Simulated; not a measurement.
# Na2N2O6, r2SCAN: a self-consistent calculation at fixed positions

Program: an electronic-structure code (development build), plane waves with its own PAW datasets. The cell is strained, with displaced atoms. It was generated, and needn't be a real material.

## Input

Lengths are in Å, energies in eV and positions fractional. Keys for the starting density, mixing and convergence are left out.

```yaml
crystal:
  lattice:
    - [2.465502, 4.331548, 0.004752]
    - [-2.504209, 4.353896, -0.021368]
    - [0.042439, -2.905996, 5.793571]
  atoms:
    - { symbol: Na, position: [0.998197, 0.00499, 0.015951] }
    - { symbol: Na, position: [0.497266, 0.504661, 0.492499] }
    - { symbol: "N", position: [0.241885, 0.271955, 0.774061] }
    - { symbol: "N", position: [0.777372, 0.731743, 0.26061] }
    - { symbol: O, position: [0.502503, 0.005878, 0.755844] }
    - { symbol: O, position: [0.263349, 0.502584, 0.73874] }
    - { symbol: O, position: [0.005685, 0.240264, 0.73983] }
    - { symbol: O, position: [0.507599, 0.995976, 0.252896] }
    - { symbol: O, position: [0.750086, 0.506387, 0.251978] }
    - { symbol: O, position: [0.003371, 0.764009, 0.248593] }
kpoints:
  mp_grid: { grid: [4, 4, 3], shift: [0.5, 0.0, 0.0] }
magnetization:
  spin_polarized: false
scf:
  occupations: { method: fermi_dirac, width: 0.0981 }
  lower_state_search: "off"
hamiltonian:
  pseudopotentials: { kind: paw }
  xc: r2scan
basis:
  ecutwfc: 500
```

## Result

- Free energy: -7151.3555 eV per cell, -715.1355 eV per atom (its zero depends on the PAW datasets)
- Energy extrapolated to zero smearing: -7151.3555 eV per cell
- Valence electrons: 64
- k-points at the start of the run: 24
- Spin: not polarised

Electrons near each atom are the smooth valence density's integral over a sphere (radii in Å: Na 1.40, N 1.02, O 0.95). The spheres may overlap, only waves up to 11 Å⁻¹ are summed, and the values aren't ionic charges.

| Atom | Electrons |
|---|---|
| Na 1 | 8.35 |
| Na 2 | 8.36 |
| N 3 | 6.54 |
| N 4 | 6.77 |
| O 5 | 5.90 |
| O 6 | 5.85 |
| O 7 | 6.12 |
| O 8 | 5.88 |
| O 9 | 6.16 |
| O 10 | 6.01 |

Long-wave Fourier components of the smooth valence density, as its integral over the cell times exp(-iG·r), in electrons:

| h k l | d, Å | Re | Im |
|---|---|---|---|
| 0 0 1 | 5.788 | -0.35 | -1.21 |
| 1 1 -1 | 4.216 | -0.15 | 0.80 |
| 0 1 0 | 4.191 | -0.01 | 0.23 |
| 1 0 0 | 4.178 | 0.21 | -0.07 |
| 0 1 -1 | 3.892 | -2.20 | -0.15 |
| 1 1 0 | 3.878 | -1.40 | 0.68 |
| 1 0 -1 | 3.840 | -2.81 | 1.02 |
| 1 1 -2 | 3.076 | 27.0 | 1.60 |
| 1 0 1 | 3.065 | 27.9 | -1.27 |
| 0 1 1 | 3.049 | 28.8 | -1.27 |
| 0 0 2 | 2.894 | -18.6 | -0.07 |
| 0 1 -2 | 2.724 | -0.04 | 0.79 |
| 1 1 1 | 2.707 | -0.56 | -0.62 |
| 1 0 -2 | 2.692 | -0.06 | 2.60 |

This state isn't known to be the ground state.
